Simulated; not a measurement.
# Co2Bi4O8, BLYP: a self-consistent calculation at fixed positions

Program: an electronic-structure code (development build), plane waves with its own PAW datasets. The cell is a known structure type with other elements put in, then strained and with its atoms displaced. It was generated, and needn't be a real material.

## Input

Lengths are in Å, energies in eV and positions fractional. Keys for the starting density, mixing and convergence are left out.

```yaml
crystal:
  lattice:
    - [0.06946, -0.112734, 5.882485]
    - [4.404236, -4.257103, 3.074197]
    - [4.334562, 4.256889, -2.972821]
  atoms:
    - { symbol: Co, position: [0.224603, 0.982801, 0.992603] }
    - { symbol: Co, position: [0.665882, 0.00194, 0.001817] }
    - { symbol: Bi, position: [0.344564, 0.825207, 0.507861] }
    - { symbol: Bi, position: [0.170772, 0.509733, 0.864502] }
    - { symbol: Bi, position: [0.653267, 0.138988, 0.469271] }
    - { symbol: Bi, position: [0.820302, 0.505732, 0.147132] }
    - { symbol: O, position: [0.807602, 0.921357, 0.288963] }
    - { symbol: O, position: [0.730052, 0.697724, 0.877885] }
    - { symbol: O, position: [0.44417, 0.113992, 0.710442] }
    - { symbol: O, position: [0.565924, 0.291935, 0.12268] }
    - { symbol: O, position: [0.272067, 0.09478, 0.312811] }
    - { symbol: O, position: [0.368894, 0.705874, 0.110365] }
    - { symbol: O, position: [0.071116, 0.88847, 0.689009] }
    - { symbol: O, position: [0.985185, 0.290861, 0.916616] }
kpoints:
  mp_grid: { grid: [4, 3, 3], shift: [0.5, 0.5, 0.0] }
magnetization:
  spin_polarized: false
scf:
  occupations: { method: fermi_dirac }
  lower_state_search: "off"
hamiltonian:
  pseudopotentials: { kind: paw }
  xc: blyp
basis:
  ecutwfc: 420
```

## Result

- Free energy: -64516.6999 eV per cell, -4608.3357 eV per atom (its zero depends on the PAW datasets)
- Energy extrapolated to zero smearing: -64516.5580 eV per cell
- Valence electrons: 142
- k-points at the start of the run: 18
- Spin: not polarised

Electrons near each atom are the smooth valence density's integral over a sphere (radii in Å: Co 1.39, Bi 1.40, O 0.95). The spheres may overlap, only waves up to 11 Å⁻¹ are summed, and the values aren't ionic charges.

| Atom | Electrons |
|---|---|
| Co 1 | 17.12 |
| Co 2 | 17.42 |
| Bi 3 | 12.66 |
| Bi 4 | 12.74 |
| Bi 5 | 13.08 |
| Bi 6 | 12.77 |
| O 7 | 5.83 |
| O 8 | 5.68 |
| O 9 | 5.61 |
| O 10 | 5.67 |
| O 11 | 5.66 |
| O 12 | 5.70 |
| O 13 | 5.66 |
| O 14 | 5.65 |

Long-wave Fourier components of the smooth valence density, as its integral over the cell times exp(-iG·r), in electrons:

| h k l | d, Å | Re | Im |
|---|---|---|---|
| 0 0 1 | 6.056 | 32.5 | -2.50 |
| 0 1 0 | 6.052 | 32.0 | 3.38 |
| 1 1 0 | 4.931 | -6.67 | -1.52 |
| 1 1 -1 | 4.905 | -7.08 | -2.77 |
| 1 0 -1 | 4.825 | -6.61 | -4.77 |
| 1 0 0 | 4.730 | -10.6 | -2.07 |
| 0 1 1 | 4.369 | -9.19 | -0.80 |
| 0 1 -1 | 4.198 | -1.83 | 1.11 |
| 1 2 0 | 3.294 | 18.0 | 12.9 |
| 1 2 -1 | 3.248 | -19.6 | -11.3 |
| 1 1 1 | 3.240 | -17.3 | -10.7 |
| 1 0 -2 | 3.232 | -19.3 | -11.2 |
| 1 1 -2 | 3.219 | 15.9 | 7.99 |
| 1 -1 -1 | 3.179 | 9.00 | 3.81 |

This state isn't known to be the ground state.
